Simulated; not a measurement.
# TmPb, PBE0: a self-consistent calculation at fixed positions

Program: an electronic-structure code (development build), plane waves with its own PAW datasets. The cell is a known structure type with other elements put in, at an estimated volume. It was generated, and needn't be a real material.

## Input

Lengths are in Å, energies in eV and positions fractional. Keys for the starting density, mixing and convergence are left out.

```yaml
crystal:
  lattice:
    - [0.0, 3.11836979, 3.11836979]
    - [3.11836979, 0.0, 3.11836979]
    - [3.11836979, 3.11836979, 0.0]
  atoms:
    - { symbol: Tm, position: [0.0, 0.0, 0.0], spin: 2.0 }
    - { symbol: Pb, position: [0.5, 0.5, 0.5], spin: 0.0 }
kpoints:
  mp_grid: { grid: [5, 5, 5], shift: [0, 0, 0] }
magnetization:
  spin_polarized: true
scf:
  occupations: { method: fermi_dirac }
hamiltonian:
  pseudopotentials: { kind: paw }
  xc: pbe0
basis:
  ecutwfc: 420
```

## Result

- Free energy: -24816.1832 eV per cell, -12408.0916 eV per atom (its zero depends on the PAW datasets)
- Energy extrapolated to zero smearing: -24816.1759 eV per cell
- Valence electrons: 37
- k-points at the start of the run: 10
- Spin: collinear
- Total spin moment of the cell: about 2.3 μB

Electrons near each atom are the smooth valence density's integral over a sphere (radii in Å: Tm 1.40, Pb 1.40). The spheres may overlap, only waves up to 11 Å⁻¹ are summed, and the values aren't ionic charges. The spin moments are the program's own, from other spheres that don't overlap.

| Atom | Electrons | Spin moment, μB |
|---|---|---|
| Tm 1 | 20.59 | 2.06 |
| Pb 2 | 12.27 | 0.08 |

Long-wave Fourier components of the smooth valence density, as its integral over the cell times exp(-iG·r), in electrons:

| h k l | d, Å | Re | Im |
|---|---|---|---|
| 0 0 1 | 3.601 | 8.12 | 0.00 |
| 0 1 0 | 3.601 | 8.12 | 0.00 |
| 1 0 0 | 3.601 | 8.12 | 0.00 |
| 1 1 1 | 3.601 | 8.12 | 0.00 |
| 0 1 1 | 3.118 | 23.6 | 0.00 |
| 1 0 1 | 3.118 | 23.6 | 0.00 |
| 1 1 0 | 3.118 | 23.6 | 0.00 |
| 0 1 -1 | 2.205 | 17.5 | 0.00 |
| 1 0 -1 | 2.205 | 17.5 | 0.00 |
| 1 1 2 | 2.205 | 17.5 | 0.00 |
| 1 2 1 | 2.205 | 17.5 | 0.00 |
| 1 -1 0 | 2.205 | 17.5 | 0.00 |
| 2 1 1 | 2.205 | 17.5 | 0.00 |
| 0 1 2 | 1.880 | 7.05 | 0.00 |

This state isn't known to be the ground state. A hybrid can settle in a wrong state on a partly filled d or f shell, so these values are doubtful.
